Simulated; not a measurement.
# Rb6Al6F24, RPBE: a self-consistent calculation at fixed positions

Program: an electronic-structure code (development build), plane waves with its own PAW datasets. The cell is a slab in vacuum. It was generated, and needn't be a real material.

## Input

Lengths are in Å, energies in eV and positions fractional. Keys for the starting density, mixing and convergence are left out.

```yaml
crystal:
  lattice:
    - [4.987104, 0.0, 0.0]
    - [-0.040663, 5.188271, 0.0]
    - [0.0, 0.0, 34.50595055]
  atoms:
    - { symbol: Rb, position: [0.511118, 0.97253, 0.34221772] }
    - { symbol: Rb, position: [0.441125, 0.878414, 0.52855825] }
    - { symbol: Rb, position: [0.398983, 0.856348, 0.70465695] }
    - { symbol: Rb, position: [0.982949, 0.441334, 0.34747549] }
    - { symbol: Rb, position: [0.947795, 0.42381, 0.51944407] }
    - { symbol: Rb, position: [0.911093, 0.328783, 0.70659354] }
    - { symbol: Al, position: [0.011143, 0.988809, 0.24633432] }
    - { symbol: Al, position: [0.953023, 0.92696, 0.43492252] }
    - { symbol: Al, position: [0.958669, 0.826961, 0.61598087] }
    - { symbol: Al, position: [0.525793, 0.489859, 0.25368499] }
    - { symbol: Al, position: [0.472327, 0.393589, 0.43113854] }
    - { symbol: Al, position: [0.417084, 0.337672, 0.62121882] }
    - { symbol: F, position: [0.735246, 0.757953, 0.25126653] }
    - { symbol: F, position: [0.689857, 0.688202, 0.43166538] }
    - { symbol: F, position: [0.642796, 0.596867, 0.61717561] }
    - { symbol: F, position: [0.248597, 0.741914, 0.25258631] }
    - { symbol: F, position: [0.195478, 0.638699, 0.4335303] }
    - { symbol: F, position: [0.190002, 0.603427, 0.61755149] }
    - { symbol: F, position: [0.24337, 0.254597, 0.24643497] }
    - { symbol: F, position: [0.259578, 0.172443, 0.43594799] }
    - { symbol: F, position: [0.175858, 0.10666, 0.61638954] }
    - { symbol: F, position: [0.773953, 0.221609, 0.24944202] }
    - { symbol: F, position: [0.781946, 0.164624, 0.43447344] }
    - { symbol: F, position: [0.729321, 0.109145, 0.61179814] }
    - { symbol: F, position: [0.966308, 0.991013, 0.30313898] }
    - { symbol: F, position: [0.949167, 0.915134, 0.48191002] }
    - { symbol: F, position: [0.955007, 0.847077, 0.66354326] }
    - { symbol: F, position: [0.475222, 0.424853, 0.38160983] }
    - { symbol: F, position: [0.439355, 0.331402, 0.56875015] }
    - { symbol: F, position: [0.428, 0.318332, 0.75366568] }
    - { symbol: F, position: [0.949529, 0.94274, 0.38550436] }
    - { symbol: F, position: [0.988058, 0.857296, 0.56791452] }
    - { symbol: F, position: [0.932037, 0.869639, 0.74641947] }
    - { symbol: F, position: [0.464361, 0.469834, 0.30098509] }
    - { symbol: F, position: [0.444044, 0.427898, 0.48937658] }
    - { symbol: F, position: [0.388522, 0.315584, 0.66748277] }
kpoints:
  mp_grid: { grid: [4, 4, 1], shift: [0.0, 0.0, 0.0] }
magnetization:
  spin_polarized: false
scf:
  occupations: { method: fermi_dirac, width: 0.14 }
  lower_state_search: "off"
hamiltonian:
  pseudopotentials: { kind: paw }
  xc: rpbe
efield:
  axis: 3
  dipole_correction: true
basis:
  ecutwfc: 420
```

## Result

- Free energy: -42374.2231 eV per cell, -1177.0618 eV per atom (its zero depends on the PAW datasets)
- Energy extrapolated to zero smearing: -42373.9614 eV per cell
- Valence electrons: 240
- k-points at the start of the run: 10
- Spin: not polarised

Electrons near each atom are the smooth valence density's integral over a sphere (radii in Å: Rb 1.40, Al 1.40, F 0.96). The spheres may overlap, only waves up to 11 Å⁻¹ are summed, and the values aren't ionic charges.

| Atom | Electrons |
|---|---|
| Rb 1 | 7.50 |
| Rb 2 | 7.50 |
| Rb 3 | 7.49 |
| Rb 4 | 7.49 |
| Rb 5 | 7.50 |
| Rb 6 | 7.48 |
| Al 7 | 4.23 |
| Al 8 | 6.73 |
| Al 9 | 6.01 |
| Al 10 | 4.27 |
| Al 11 | 5.05 |
| Al 12 | 5.75 |
| F 13 | 6.84 |
| F 14 | 6.84 |
| F 15 | 6.83 |
| F 16 | 6.82 |
| F 17 | 6.81 |
| F 18 | 6.91 |
| F 19 | 6.81 |
| F 20 | 6.90 |
| F 21 | 6.90 |
| F 22 | 6.84 |
| F 23 | 6.93 |
| F 24 | 6.80 |
| F 25 | 6.75 |
| F 26 | 6.85 |
| F 27 | 6.85 |
| F 28 | 6.82 |
| F 29 | 6.79 |
| F 30 | 6.49 |
| F 31 | 6.83 |
| F 32 | 6.84 |
| F 33 | 6.53 |
| F 34 | 6.82 |
| F 35 | 6.74 |
| F 36 | 6.86 |

Long-wave Fourier components of the smooth valence density, as its integral over the cell times exp(-iG·r), in electrons:

| h k l | d, Å | Re | Im |
|---|---|---|---|
| 0 0 1 | 34.506 | -137 | -11.8 |
| 0 0 2 | 17.253 | -19.2 | -4.64 |
| 0 0 3 | 11.502 | 38.4 | 13.4 |
| 0 0 4 | 8.627 | 13.5 | 11.5 |
| 0 0 5 | 6.901 | 1.63 | -30.6 |
| 0 0 6 | 5.751 | -39.6 | 15.6 |
| 0 1 0 | 5.188 | 4.66 | -4.73 |
| 0 1 1 | 5.131 | -0.26 | 2.75 |
| 0 1 -1 | 5.131 | -1.04 | -1.07 |
| 1 0 0 | 4.987 | 4.03 | -3.97 |
| 0 1 2 | 4.968 | -3.39 | 2.05 |
| 0 1 -2 | 4.968 | -5.89 | 5.34 |
| 1 0 1 | 4.936 | 3.07 | 2.97 |
| 1 0 -1 | 4.936 | -8.62 | 1.66 |

This state isn't known to be the ground state.
